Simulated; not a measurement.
# Tl4SiS7, a composed functional: a self-consistent calculation at fixed positions

Program: an electronic-structure code (development build), plane waves with its own PAW datasets. The cell is a known structure type with other elements put in, at an estimated volume. It was generated, and needn't be a real material.

## Input

Lengths are in Å, energies in eV and positions fractional. Keys for the starting density, mixing and convergence are left out.

```yaml
crystal:
  lattice:
    - [0.0, 3.986228, 0.0]
    - [6.484397, -1.993114, 0.0]
    - [3.025507, 0.0, -11.487625]
  atoms:
    - { symbol: Tl, position: [0.12159, 0.24318, 0.07234] }
    - { symbol: Tl, position: [0.87841, 0.75682, 0.92766] }
    - { symbol: Tl, position: [0.3212, 0.6424, 0.33743] }
    - { symbol: Tl, position: [0.6788, 0.3576, 0.66257] }
    - { symbol: Si, position: [0.0, 0.0, 0.5] }
    - { symbol: S, position: [0.969, 0.938, 0.3005] }
    - { symbol: S, position: [0.031, 0.062, 0.6995] }
    - { symbol: S, position: [0.2574, 0.5148, 0.8559] }
    - { symbol: S, position: [0.7426, 0.4852, 0.1441] }
    - { symbol: S, position: [0.351, 0.702, 0.5473] }
    - { symbol: S, position: [0.649, 0.298, 0.4527] }
    - { symbol: S, position: [0.5, 0.0, 0.0] }
kpoints:
  mp_grid: { grid: [5, 3, 2], shift: [0.0, 0.0, 0.0] }
magnetization:
  spin_polarized: false
scf:
  occupations: { method: fermi_dirac, width: 0.0158 }
  lower_state_search: "off"
hamiltonian:
  pseudopotentials: { kind: paw }
  xc: { exchange: slater, correlation: vwn5 }
basis:
  ecutwfc: 420
```

## Result

- Free energy: -51286.0430 eV per cell, -4273.8369 eV per atom (its zero depends on the PAW datasets)
- Energy extrapolated to zero smearing: -51286.0413 eV per cell
- Valence electrons: 98
- k-points at the start of the run: 16
- Spin: not polarised

Electrons near each atom are the smooth valence density's integral over a sphere (radii in Å: Tl 1.40, Si 1.40, S 1.32). The spheres may overlap, only waves up to 11 Å⁻¹ are summed, and the values aren't ionic charges.

| Atom | Electrons |
|---|---|
| Tl 1 | 11.17 |
| Tl 2 | 11.17 |
| Tl 3 | 11.20 |
| Tl 4 | 11.20 |
| Si 5 | 2.80 |
| S 6 | 5.13 |
| S 7 | 5.13 |
| S 8 | 5.06 |
| S 9 | 5.06 |
| S 10 | 5.12 |
| S 11 | 5.12 |
| S 12 | 5.10 |

Long-wave Fourier components of the smooth valence density, as its integral over the cell times exp(-iG·r), in electrons:

| h k l | d, Å | Re | Im |
|---|---|---|---|
| 0 0 1 | 11.488 | 4.01 | 0.00 |
| 0 1 0 | 6.271 | -8.63 | 0.00 |
| 0 1 1 | 6.209 | 8.97 | 0.00 |
| 0 0 2 | 5.744 | 8.73 | 0.00 |
| 0 1 -1 | 4.995 | -0.72 | 0.00 |
| 0 1 2 | 4.903 | -21.1 | 0.00 |
| 0 0 3 | 3.829 | 17.3 | 0.00 |
| 1 0 0 | 3.799 | 5.18 | 0.00 |
| 1 -1 0 | 3.799 | 5.18 | 0.00 |
| 0 1 -2 | 3.783 | 28.5 | 0.00 |
| 0 1 3 | 3.716 | -17.5 | 0.00 |
| 1 0 1 | 3.693 | 1.63 | 0.00 |
| 1 -1 -1 | 3.693 | 1.62 | 0.00 |
| 1 0 -1 | 3.527 | 20.1 | 0.00 |

This state isn't known to be the ground state.
